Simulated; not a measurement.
# Rh4As4, PBE with spin-orbit coupling: a self-consistent calculation at fixed positions

Program: an electronic-structure code (development build), plane waves with its own PAW datasets. The cell matches entry 9017395 of the Crystallography Open Database, at 1.022 times its volume per atom.

## Input

Lengths are in Å, energies in eV and positions fractional. Keys for the starting density, mixing and convergence are left out.

```yaml
crystal:
  lattice:
    - [5.661226, 0.0, 0.0]
    - [0.0, 3.606262, 0.0]
    - [0.0, 0.0, 6.044014]
  atoms:
    - { symbol: Rh, position: [0.05, 0.25, 0.21], spin: 1, spin_axis: [0.0, 0.0, 1.0] }
    - { symbol: Rh, position: [0.45, 0.75, 0.71], spin: 1, spin_axis: [0.0, 0.0, 1.0] }
    - { symbol: Rh, position: [0.55, 0.25, 0.29], spin: 1, spin_axis: [0.0, 0.0, 1.0] }
    - { symbol: Rh, position: [0.95, 0.75, 0.79], spin: 1, spin_axis: [0.0, 0.0, 1.0] }
    - { symbol: As, position: [0.21, 0.25, 0.58] }
    - { symbol: As, position: [0.29, 0.75, 0.08] }
    - { symbol: As, position: [0.71, 0.25, 0.92] }
    - { symbol: As, position: [0.79, 0.75, 0.42] }
kpoints:
  mp_grid: { grid: [3, 5, 3], shift: [0.5, 0.5, 0.5] }
magnetization:
  noncollinear: true
  spin_orbit: true
scf:
  occupations: { method: fermi_dirac }
hamiltonian:
  pseudopotentials: { kind: paw_fr }
  xc: pbe
basis:
  ecutwfc: 420
```

## Result

- Free energy: -45046.7160 eV per cell, -5630.8395 eV per atom (its zero depends on the PAW datasets)
- Energy extrapolated to zero smearing: -45046.6394 eV per cell
- Valence electrons: 128
- k-points at the start of the run: 12
- Spin: spinor wavefunctions, with every site's spin moment under 0.01 μB

Electrons near each atom are the smooth valence density's integral over a sphere (radii in Å: Rh 1.40, As 1.40). The spheres may overlap, only waves up to 11 Å⁻¹ are summed, and the values aren't ionic charges.

| Atom | Electrons |
|---|---|
| Rh 1 | 16.59 |
| Rh 2 | 16.59 |
| Rh 3 | 16.59 |
| Rh 4 | 16.59 |
| As 5 | 14.45 |
| As 6 | 14.45 |
| As 7 | 14.45 |
| As 8 | 14.45 |

Long-wave Fourier components of the smooth valence density, as its integral over the cell times exp(-iG·r), in electrons:

| h k l | d, Å | Re | Im |
|---|---|---|---|
| 1 0 1 | 4.132 | 2.09 | 0.00 |
| 1 0 -1 | 4.132 | 2.09 | 0.00 |
| 0 1 1 | 3.097 | -22.9 | 0.00 |
| 0 1 -1 | 3.097 | 22.9 | 0.00 |
| 0 0 2 | 3.022 | -16.2 | 0.00 |
| 2 0 0 | 2.831 | -0.79 | 0.00 |
| 1 1 1 | 2.717 | 28.7 | 0.00 |
| 1 1 -1 | 2.717 | 28.7 | 0.00 |
| 1 -1 1 | 2.717 | -28.7 | 0.00 |
| 1 -1 -1 | 2.717 | -28.7 | 0.00 |
| 1 0 2 | 2.666 | -35.9 | 0.00 |
| 1 0 -2 | 2.666 | 35.9 | 0.00 |
| 2 0 1 | 2.563 | -13.0 | 0.00 |
| 2 0 -1 | 2.563 | 13.0 | 0.00 |

This state isn't known to be the ground state.
